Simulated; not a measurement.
# K2PdCl6, a composed functional: a self-consistent calculation at fixed positions

Program: an electronic-structure code (development build), plane waves with its own PAW datasets. The cell is a crystal's, with a point defect. It was generated, and needn't be a real material.

## Input

Lengths are in Å, energies in eV and positions fractional. Keys for the starting density, mixing and convergence are left out.

```yaml
crystal:
  lattice:
    - [0.034441, 4.910507, 5.015013]
    - [4.992196, -0.000871, 5.050326]
    - [5.013662, 4.967286, -0.022337]
  atoms:
    - { symbol: K, position: [0.245284, 0.256497, 0.24624] }
    - { symbol: K, position: [0.741317, 0.757079, 0.749505] }
    - { symbol: Pd, position: [0.004708, 0.007356, 0.990067] }
    - { symbol: Cl, position: [0.768719, 0.234398, 0.232785] }
    - { symbol: Cl, position: [0.234645, 0.758196, 0.247423] }
    - { symbol: Cl, position: [0.237969, 0.76751, 0.763219] }
    - { symbol: Cl, position: [0.763777, 0.23713, 0.769737] }
    - { symbol: Cl, position: [0.228197, 0.236329, 0.768419] }
    - { symbol: Cl, position: [0.759141, 0.775132, 0.234687] }
kpoints:
  mp_grid: { grid: [2, 2, 2], shift: [0, 0, 0] }
magnetization:
  spin_polarized: false
scf:
  occupations: { method: fermi_dirac }
hamiltonian:
  pseudopotentials: { kind: paw }
  xc: { exchange: pbesol, correlation: pbesol, exx: { coeff: 0.258 } }
basis:
  ecutwfc: 420
```

## Result

The hybrid ran on the mesh above. Its free energy and density were then corrected to a 3×3×3 mesh, by adding the change that a PBEsol run showed between the two meshes.

- Free energy: -16389.2817 eV per cell, -1821.0313 eV per atom (its zero depends on the PAW datasets)
- Valence electrons: 78
- k-points at the start of the run: 8
- Spin: not polarised

Electrons near each atom are the smooth valence density's integral over a sphere (radii in Å: K 1.40, Pd 1.40, Cl 1.28). The spheres may overlap, only waves up to 11 Å⁻¹ are summed, and the values aren't ionic charges.

| Atom | Electrons |
|---|---|
| K 1 | 7.78 |
| K 2 | 7.78 |
| Pd 3 | 17.45 |
| Cl 4 | 6.18 |
| Cl 5 | 6.16 |
| Cl 6 | 6.19 |
| Cl 7 | 6.21 |
| Cl 8 | 6.21 |
| Cl 9 | 6.16 |

Long-wave Fourier components of the smooth valence density, as the integral over the cell of the density times exp(-iG·r), in electrons:

| h k l | d, Å | Re | Im |
|---|---|---|---|
| 0 0 1 | 5.800 | 19.0 | 0.87 |
| 0 1 0 | 5.766 | 19.1 | -0.72 |
| 1 1 1 | 5.765 | 19.3 | -0.28 |
| 1 0 0 | 5.712 | 18.7 | -0.44 |
| 1 1 0 | 5.044 | 12.3 | -1.26 |
| 0 1 1 | 4.986 | 12.2 | -0.35 |
| 1 0 1 | 4.939 | 12.1 | 0.49 |
| 1 2 1 | 3.550 | 16.0 | -0.75 |
| 0 1 -1 | 3.549 | 15.8 | -2.57 |
| 1 0 -1 | 3.541 | 15.8 | -0.49 |
| 1 1 2 | 3.529 | 15.8 | 1.56 |
| 2 1 1 | 3.509 | 15.8 | -0.26 |
| 1 -1 0 | 3.489 | 15.7 | 2.01 |
| 1 1 -1 | 3.043 | 9.89 | -1.62 |

This state isn't known to be the ground state.
